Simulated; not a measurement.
# Nd2Mn2Nb2O8, PBE: a self-consistent calculation at fixed positions

Program: an electronic-structure code (development build), plane waves with its own PAW datasets. The cell is a known structure type with other elements put in, at an estimated volume. It was generated, and needn't be a real material.

## Input

Lengths are in Å, energies in eV and positions fractional. Keys for the starting density, mixing and convergence are left out.

```yaml
crystal:
  lattice:
    - [3.140169, 4.778896, 0.0]
    - [3.140169, -4.778896, 0.0]
    - [0.0, 0.0, -6.956449]
  atoms:
    - { symbol: Nd, position: [0.3223, 0.6777, 0.25] }
    - { symbol: Nd, position: [0.6777, 0.3223, 0.75] }
    - { symbol: Mn, position: [0.0, 0.0, 0.5] }
    - { symbol: Mn, position: [0.0, 0.0, 0.0] }
    - { symbol: Nb, position: [0.64184, 0.35816, 0.25] }
    - { symbol: Nb, position: [0.35816, 0.64184, 0.75] }
    - { symbol: O, position: [0.7221, 0.7725, 0.75] }
    - { symbol: O, position: [0.2779, 0.2275, 0.25] }
    - { symbol: O, position: [0.7725, 0.7221, 0.25] }
    - { symbol: O, position: [0.2275, 0.2779, 0.75] }
    - { symbol: O, position: [0.2438, 0.7562, 0.5375] }
    - { symbol: O, position: [0.7562, 0.2438, 0.0375] }
    - { symbol: O, position: [0.7562, 0.2438, 0.4625] }
    - { symbol: O, position: [0.2438, 0.7562, 0.9625] }
kpoints:
  mp_grid: { grid: [4, 4, 3], shift: [0.5, 0.5, 0.5] }
magnetization:
  spin_polarized: false
scf:
  occupations: { method: gaussian, width: 0.0262 }
  lower_state_search: "off"
hamiltonian:
  pseudopotentials: { kind: paw }
  xc: pbe
basis:
  ecutwfc: 420
```

## Result

- Free energy: -36103.0125 eV per cell, -2578.7866 eV per atom (its zero depends on the PAW datasets)
- Energy extrapolated to zero smearing: -36103.0039 eV per cell
- Valence electrons: 132
- k-points at the start of the run: 12
- Spin: not polarised

Electrons near each atom are the smooth valence density's integral over a sphere (radii in Å: Nd 1.40, Mn 1.40, Nb 1.40, O 0.95). The spheres may overlap, only waves up to 11 Å⁻¹ are summed, and the values aren't ionic charges.

| Atom | Electrons |
|---|---|
| Nd 1 | 11.79 |
| Nd 2 | 11.79 |
| Mn 3 | 13.95 |
| Mn 4 | 13.95 |
| Nb 5 | 12.53 |
| Nb 6 | 12.53 |
| O 7 | 5.66 |
| O 8 | 5.66 |
| O 9 | 5.66 |
| O 10 | 5.66 |
| O 11 | 5.79 |
| O 12 | 5.79 |
| O 13 | 5.79 |
| O 14 | 5.79 |

Long-wave Fourier components of the smooth valence density, as its integral over the cell times exp(-iG·r), in electrons:

| h k l | d, Å | Re | Im |
|---|---|---|---|
| 0 1 0 | 5.249 | 4.64 | 0.00 |
| 1 0 0 | 5.249 | 4.64 | 0.00 |
| 1 -1 0 | 4.779 | 8.41 | 0.00 |
| 0 1 1 | 4.190 | -2.34 | 0.00 |
| 0 1 -1 | 4.190 | 2.34 | 0.00 |
| 1 0 1 | 4.190 | 2.34 | 0.00 |
| 1 0 -1 | 4.190 | -2.34 | 0.00 |
| 1 -1 1 | 3.939 | -8.91 | 0.00 |
| 1 -1 -1 | 3.939 | 8.91 | 0.00 |
| 0 0 2 | 3.478 | -10.4 | 0.00 |
| 1 1 0 | 3.140 | 49.8 | 0.00 |
| 0 1 2 | 2.899 | 35.1 | 0.00 |
| 0 1 -2 | 2.899 | 35.1 | 0.00 |
| 1 0 2 | 2.899 | 35.1 | 0.00 |

This state isn't known to be the ground state.
